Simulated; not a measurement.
# Cs2Au2Zr2, PBE with spin-orbit coupling: a self-consistent calculation at fixed positions

Program: an electronic-structure code (development build), plane waves with its own PAW datasets. The cell is a known structure type with other elements put in, at an estimated volume, with no exact symmetry. It was generated, and needn't be a real material.

## Input

Lengths are in Å, energies in eV and positions fractional. Keys for the starting density, mixing and convergence are left out.

```yaml
crystal:
  lattice:
    - [6.05461764, 0.02379325, -0.0553722]
    - [0.0204069, 5.18516997, -0.02582925]
    - [-0.06393937, -0.03477567, 6.96037497]
  atoms:
    - { symbol: Cs, position: [0.240687, 0.49199, 0.707739] }
    - { symbol: Cs, position: [0.741588, 0.508086, 0.293598] }
    - { symbol: Au, position: [0.994677, 0.006314, 0.998829] }
    - { symbol: Au, position: [0.503466, 0.986031, 0.998162] }
    - { symbol: Zr, position: [0.249601, 0.997398, 0.294617] }
    - { symbol: Zr, position: [0.759384, 0.008567, 0.709137] }
kpoints:
  mp_grid: { grid: [3, 4, 3], shift: [0.5, 0.5, 0.0] }
magnetization:
  noncollinear: true
  spin_orbit: true
scf:
  occupations: { method: methfessel_paxton, width: 0.044 }
hamiltonian:
  pseudopotentials: { kind: paw_fr }
  xc: pbe
basis:
  ecutwfc: 420
```

## Result

- Free energy: -46087.6251 eV per cell, -7681.2708 eV per atom (its zero depends on the PAW datasets)
- Energy extrapolated to zero smearing: -46087.6253 eV per cell
- Valence electrons: 80
- k-points at the start of the run: 18
- Spin: spinor wavefunctions, with every site's spin moment under 0.01 μB

Electrons near each atom are the smooth valence density's integral over a sphere (radii in Å: Cs 1.40, Au 1.40, Zr 1.40). The spheres may overlap, only waves up to 11 Å⁻¹ are summed, and the values aren't ionic charges.

| Atom | Electrons |
|---|---|
| Cs 1 | 6.70 |
| Cs 2 | 6.70 |
| Au 3 | 18.01 |
| Au 4 | 17.94 |
| Zr 5 | 10.00 |
| Zr 6 | 10.08 |

Long-wave Fourier components of the smooth valence density, as its integral over the cell times exp(-iG·r), in electrons:

| h k l | d, Å | Re | Im |
|---|---|---|---|
| 0 0 1 | 6.959 | 25.5 | 0.41 |
| 1 0 0 | 6.054 | 0.63 | 0.91 |
| 0 1 0 | 5.185 | 38.3 | 0.43 |
| 1 0 -1 | 4.609 | 5.73 | 0.03 |
| 1 0 1 | 4.527 | -5.99 | 1.94 |
| 0 1 -1 | 4.178 | 26.6 | 0.46 |
| 0 1 1 | 4.138 | 28.4 | 1.09 |
| 1 1 0 | 3.953 | 0.53 | -1.11 |
| 1 -1 0 | 3.923 | 0.41 | 2.63 |
| 0 0 2 | 3.480 | 7.95 | 0.84 |
| 1 1 -1 | 3.466 | 20.3 | -0.90 |
| 1 -1 -1 | 3.424 | 20.2 | 2.87 |
| 1 -1 1 | 3.411 | -20.2 | 2.23 |
| 1 1 1 | 3.409 | -20.1 | -0.58 |

A later search on this cell and these settings reached a state 18 meV per atom lower, so the state above isn't the ground state.
